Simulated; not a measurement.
# Li4Fe2Si2O8Br, PBE: a self-consistent calculation at fixed positions

Program: an electronic-structure code (development build), plane waves with its own PAW datasets. The cell is a crystal's, with a point defect. It was generated, and needn't be a real material.

## Input

Lengths are in Å, energies in eV and positions fractional. Keys for the starting density, mixing and convergence are left out.

```yaml
crystal:
  lattice:
    - [6.43964, 0.007756, 0.006544]
    - [0.006611, 5.491043, -0.004441]
    - [0.005183, -0.004126, 5.103457]
  atoms:
    - { symbol: Li, position: [0.247085, 0.332026, 0.003683] }
    - { symbol: Li, position: [0.255951, 0.671415, 0.510103] }
    - { symbol: Li, position: [0.75653, 0.33569, 0.010303] }
    - { symbol: Li, position: [0.744971, 0.668477, 0.506251] }
    - { symbol: Fe, position: [0.504038, 0.826214, 0.996473] }
    - { symbol: Fe, position: [0.000261, 0.171756, 0.497013] }
    - { symbol: Si, position: [0.994935, 0.834548, 0.013393] }
    - { symbol: Si, position: [0.504157, 0.174283, 0.508757] }
    - { symbol: O, position: [0.215207, 0.685258, 0.893838] }
    - { symbol: O, position: [0.282257, 0.317613, 0.391588] }
    - { symbol: O, position: [0.780415, 0.685025, 0.900931] }
    - { symbol: O, position: [0.72117, 0.309251, 0.395205] }
    - { symbol: O, position: [0.994015, 0.123581, 0.922104] }
    - { symbol: O, position: [0.499658, 0.865244, 0.418131] }
    - { symbol: O, position: [0.501888, 0.170831, 0.846627] }
    - { symbol: O, position: [0.9942, 0.825294, 0.345157] }
    - { symbol: Br, position: [0.000556, 0.516653, 0.778693] }
kpoints:
  mp_grid: { grid: [3, 4, 4], shift: [0.0, 0.5, 0.0] }
magnetization:
  spin_polarized: false
scf:
  occupations: { method: fermi_dirac }
  lower_state_search: "off"
hamiltonian:
  pseudopotentials: { kind: paw }
  xc: pbe
basis:
  ecutwfc: 420
```

## Result

- Free energy: -18371.7328 eV per cell, -1080.6902 eV per atom (its zero depends on the PAW datasets)
- Energy extrapolated to zero smearing: -18371.4579 eV per cell
- Valence electrons: 107
- k-points at the start of the run: 24
- Spin: not polarised

Electrons near each atom are the smooth valence density's integral over a sphere (radii in Å: Li 1.40, Fe 1.40, Si 1.40, O 0.95, Br 1.40). The spheres may overlap, only waves up to 11 Å⁻¹ are summed, and the values aren't ionic charges.

| Atom | Electrons |
|---|---|
| Li 1 | 3.66 |
| Li 2 | 3.64 |
| Li 3 | 3.75 |
| Li 4 | 3.61 |
| Fe 5 | 15.57 |
| Fe 6 | 15.73 |
| Si 7 | 6.59 |
| Si 8 | 5.78 |
| O 9 | 5.91 |
| O 10 | 5.74 |
| O 11 | 5.93 |
| O 12 | 5.79 |
| O 13 | 5.81 |
| O 14 | 5.71 |
| O 15 | 5.74 |
| O 16 | 5.78 |
| Br 17 | 7.71 |

Long-wave Fourier components of the smooth valence density, as its integral over the cell times exp(-iG·r), in electrons:

| h k l | d, Å | Re | Im |
|---|---|---|---|
| 1 0 0 | 6.440 | 5.79 | 1.02 |
| 0 1 0 | 5.491 | 9.85 | 0.75 |
| 0 0 1 | 5.103 | 1.00 | 4.49 |
| 1 1 0 | 4.183 | -4.23 | -13.8 |
| 1 -1 0 | 4.173 | -3.81 | 15.1 |
| 1 0 1 | 4.004 | -14.9 | 2.81 |
| 1 0 -1 | 3.996 | -15.4 | -1.71 |
| 0 1 -1 | 3.741 | 0.84 | 24.5 |
| 0 1 1 | 3.735 | -1.82 | 17.3 |
| 1 1 1 | 3.235 | -9.30 | -4.24 |
| 1 1 -1 | 3.235 | -8.66 | 4.74 |
| 1 -1 1 | 3.235 | -7.77 | -5.33 |
| 1 -1 -1 | 3.227 | -8.50 | 4.97 |
| 2 0 0 | 3.220 | 22.9 | 0.04 |

This state isn't known to be the ground state.
